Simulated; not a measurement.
# YOsIrSi2, a composed functional: a self-consistent calculation at fixed positions

Program: an electronic-structure code (development build), plane waves with its own PAW datasets. The cell is a crystal's, with a point defect. It was generated, and needn't be a real material.

## Input

Lengths are in Å, energies in eV and positions fractional. Keys for the starting density, mixing and convergence are left out.

```yaml
crystal:
  lattice:
    - [-0.001841, 4.109013, -0.013692]
    - [4.113766, -0.001841, -0.018984]
    - [2.078206, 2.069628, -4.901367]
  atoms:
    - { symbol: "Y", position: [0.005178, 0.008503, 0.99613] }
    - { symbol: Os, position: [0.687344, 0.253955, 0.504045], spin: 2.0 }
    - { symbol: Ir, position: [0.265032, 0.760649, 0.511999], spin: 1.0 }
    - { symbol: Si, position: [0.420601, 0.39272, 0.241685] }
    - { symbol: Si, position: [0.57832, 0.614016, 0.795973] }
kpoints:
  mp_grid: { grid: [3, 3, 2], shift: [0, 0, 0] }
magnetization:
  spin_polarized: true
scf:
  occupations: { method: cold, width: 0.2539 }
hamiltonian:
  pseudopotentials: { kind: paw }
  xc:
    exchange: hjs_pbesol
    correlation: pbesol
    exx: { coeff: 0.274, omega: 0.264 }
basis:
  ecutwfc: 420
```

## Result

The hybrid ran on the mesh above. Its free energy and density were then corrected to a 5×5×4 mesh, by adding the change that a PBEsol run showed between the two meshes.

- Free energy: -28200.1781 eV per cell, -5640.0356 eV per atom (its zero depends on the PAW datasets)
- Valence electrons: 52
- k-points at the start of the run: 10
- Spin: collinear, with every site's spin moment under 0.01 μB

Electrons near each atom are the smooth valence density's integral over a sphere (radii in Å: Y 1.40, Os 1.40, Ir 1.40, Si 1.40). The spheres may overlap, only waves up to 11 Å⁻¹ are summed, and the values aren't ionic charges.

| Atom | Electrons |
|---|---|
| Y 1 | 8.86 |
| Os 2 | 15.25 |
| Ir 3 | 16.28 |
| Si 4 | 4.48 |
| Si 5 | 4.02 |

Long-wave Fourier components of the smooth valence density, as its integral over the cell times exp(-iG·r), in electrons:

| h k l | d, Å | Re | Im |
|---|---|---|---|
| 0 0 1 | 4.885 | -17.8 | 1.45 |
| 0 1 1 | 3.804 | 2.71 | -0.59 |
| 1 0 1 | 3.797 | 10.5 | 1.70 |
| 0 1 0 | 3.779 | 4.34 | 0.58 |
| 1 0 0 | 3.779 | -2.04 | -1.95 |
| 1 -1 0 | 2.909 | -10.8 | -3.24 |
| 1 1 1 | 2.906 | -10.8 | -1.35 |
| 0 1 2 | 2.565 | 6.09 | 0.43 |
| 1 0 2 | 2.560 | 0.41 | -1.15 |
| 1 0 -1 | 2.544 | 7.72 | 1.22 |
| 0 1 -1 | 2.542 | 4.84 | -1.06 |
| 1 1 2 | 2.510 | 18.7 | -0.29 |
| 1 -1 -1 | 2.501 | 19.2 | 3.61 |
| 1 -1 1 | 2.497 | 18.7 | 2.18 |

This state isn't known to be the ground state.
